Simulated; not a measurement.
# Eu2Se8K2O2, a composed functional: a self-consistent calculation at fixed positions

Program: an electronic-structure code (development build), plane waves with its own PAW datasets. The cell is a known structure type with other elements put in, then strained and with its atoms displaced. It was generated, and needn't be a real material.

## Input

Lengths are in Å, energies in eV and positions fractional. Keys for the starting density, mixing and convergence are left out.

```yaml
crystal:
  lattice:
    - [6.519447, 0.056364, -0.075682]
    - [0.05723, 6.717091, 0.15327]
    - [-2.710002, 0.16736, 7.994181]
  atoms:
    - { symbol: Eu, position: [0.71525, 0.236325, 0.559529] }
    - { symbol: Eu, position: [0.235982, 0.769911, 0.433801] }
    - { symbol: Se, position: [0.081457, 0.249, 0.860159] }
    - { symbol: Se, position: [0.901061, 0.774869, 0.157235] }
    - { symbol: Se, position: [0.098519, 0.249527, 0.436712] }
    - { symbol: Se, position: [0.905321, 0.780612, 0.545564] }
    - { symbol: Se, position: [0.493682, 0.000241, 0.267429] }
    - { symbol: Se, position: [0.511677, 0.483888, 0.741062] }
    - { symbol: Se, position: [0.502964, 0.02458, 0.73055] }
    - { symbol: Se, position: [0.523221, 0.488408, 0.259746] }
    - { symbol: K, position: [0.733495, 0.261748, 0.065416] }
    - { symbol: K, position: [0.243495, 0.758397, 0.93417] }
    - { symbol: O, position: [0.305888, 0.246366, 0.690358] }
    - { symbol: O, position: [0.726, 0.765845, 0.316039] }
kpoints:
  mp_grid: { grid: [3, 3, 3], shift: [0.5, 0.5, 0.0] }
magnetization:
  spin_polarized: false
scf:
  occupations: { method: fermi_dirac }
  lower_state_search: "off"
hamiltonian:
  pseudopotentials: { kind: paw }
  xc: { exchange: { b88: 0.12, rpw86: 0.88 }, correlation: vwn5 }
basis:
  ecutwfc: 420
```

## Result

- Free energy: -66406.5199 eV per cell, -4743.3229 eV per atom (its zero depends on the PAW datasets)
- Energy extrapolated to zero smearing: -66406.3279 eV per cell
- Valence electrons: 192
- k-points at the start of the run: 14
- Spin: not polarised

Electrons near each atom are the smooth valence density's integral over a sphere (radii in Å: Eu 1.40, Se 1.40, K 1.40, O 0.95). The spheres may overlap, only waves up to 11 Å⁻¹ are summed, and the values aren't ionic charges.

| Atom | Electrons |
|---|---|
| Eu 1 | 14.78 |
| Eu 2 | 14.83 |
| Se 3 | 14.90 |
| Se 4 | 15.09 |
| Se 5 | 14.94 |
| Se 6 | 15.24 |
| Se 7 | 15.01 |
| Se 8 | 15.03 |
| Se 9 | 15.27 |
| Se 10 | 14.95 |
| K 11 | 7.93 |
| K 12 | 7.86 |
| O 13 | 5.59 |
| O 14 | 5.61 |

Long-wave Fourier components of the smooth valence density, as its integral over the cell times exp(-iG·r), in electrons:

| h k l | d, Å | Re | Im |
|---|---|---|---|
| 0 0 1 | 7.956 | -33.4 | -3.09 |
| 0 1 0 | 6.711 | 8.71 | -5.49 |
| 1 0 0 | 6.148 | -14.5 | 3.83 |
| 1 0 -1 | 5.908 | -12.4 | 3.12 |
| 0 1 1 | 5.253 | 24.1 | -2.56 |
| 0 1 -1 | 5.015 | -35.4 | 0.27 |
| 1 1 0 | 4.606 | 3.33 | 7.63 |
| 1 -1 0 | 4.463 | 4.22 | -10.7 |
| 1 -1 -1 | 4.444 | 9.20 | 6.91 |
| 1 1 -1 | 4.424 | -4.67 | -7.47 |
| 1 0 1 | 4.231 | 10.5 | -3.45 |
| 1 0 -2 | 4.002 | 18.6 | -9.85 |
| 0 0 2 | 3.978 | -19.3 | 3.81 |
| 1 1 1 | 3.657 | 3.39 | -4.57 |

This state isn't known to be the ground state.
